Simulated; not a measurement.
# Ba3As3SbLi4, r2SCAN: a self-consistent calculation at fixed positions

Program: an electronic-structure code (development build), plane waves with its own PAW datasets. The cell is a crystal's, with a point defect. It was generated, and needn't be a real material.

## Input

Lengths are in Å, energies in eV and positions fractional. Keys for the starting density, mixing and convergence are left out.

```yaml
crystal:
  lattice:
    - [-0.043798, 7.042549, -0.034401]
    - [4.569086, -0.028717, 0.016725]
    - [2.234831, 3.544424, -7.694412]
  atoms:
    - { symbol: Ba, position: [0.993871, 0.986615, 0.016794] }
    - { symbol: Ba, position: [0.591688, 0.061048, 0.793206] }
    - { symbol: Ba, position: [0.406438, 0.858775, 0.248813] }
    - { symbol: As, position: [0.681474, 0.521842, 0.985333] }
    - { symbol: As, position: [0.341836, 0.503616, 0.023516] }
    - { symbol: Sb, position: [0.187817, 0.195974, 0.569616] }
    - { symbol: As, position: [0.734283, 0.81969, 0.432861] }
    - { symbol: Li, position: [0.575223, 0.259005, 0.405234] }
    - { symbol: Li, position: [0.009934, 0.310727, 0.342184] }
    - { symbol: Li, position: [0.388863, 0.705962, 0.602071] }
    - { symbol: Li, position: [0.906929, 0.676492, 0.673751] }
kpoints:
  mp_grid: { grid: [3, 4, 3], shift: [0.5, 0.0, 0.5] }
magnetization:
  spin_polarized: false
scf:
  occupations: { method: fermi_dirac }
  lower_state_search: "off"
hamiltonian:
  pseudopotentials: { kind: paw }
  xc: r2scan
basis:
  ecutwfc: 500
```

## Result

- Free energy: -39815.9506 eV per cell, -3619.6319 eV per atom (its zero depends on the PAW datasets)
- Energy extrapolated to zero smearing: -39815.9432 eV per cell
- Valence electrons: 102
- k-points at the start of the run: 19
- Spin: not polarised

Electrons near each atom are the smooth valence density's integral over a sphere (radii in Å: Ba 1.40, As 1.40, Sb 1.40, Li 1.40). The spheres may overlap, only waves up to 11 Å⁻¹ are summed, and the values aren't ionic charges.

| Atom | Electrons |
|---|---|
| Ba 1 | 7.40 |
| Ba 2 | 7.53 |
| Ba 3 | 7.50 |
| As 4 | 14.46 |
| As 5 | 14.43 |
| Sb 6 | 13.36 |
| As 7 | 14.23 |
| Li 8 | 3.04 |
| Li 9 | 2.69 |
| Li 10 | 3.03 |
| Li 11 | 2.82 |

Long-wave Fourier components of the smooth valence density, as its integral over the cell times exp(-iG·r), in electrons:

| h k l | d, Å | Re | Im |
|---|---|---|---|
| 0 0 1 | 7.685 | 5.75 | -1.63 |
| 1 0 1 | 6.426 | -9.53 | 3.38 |
| 1 0 0 | 6.379 | -14.2 | 3.37 |
| 0 1 0 | 4.388 | -3.20 | 4.96 |
| 0 1 1 | 4.371 | -14.4 | 2.43 |
| 1 0 2 | 4.162 | -23.6 | -3.86 |
| 1 0 -1 | 4.124 | -10.6 | -2.17 |
| 1 -1 0 | 3.855 | 26.6 | 8.82 |
| 0 0 2 | 3.843 | 32.2 | 0.90 |
| 1 1 1 | 3.811 | 27.9 | 0.27 |
| 2 0 1 | 3.521 | 15.2 | 8.17 |
| 1 -1 1 | 3.461 | 4.64 | -5.37 |
| 1 -1 -1 | 3.430 | -7.45 | -5.93 |
| 0 1 -1 | 3.422 | -29.8 | 1.10 |

This state isn't known to be the ground state.
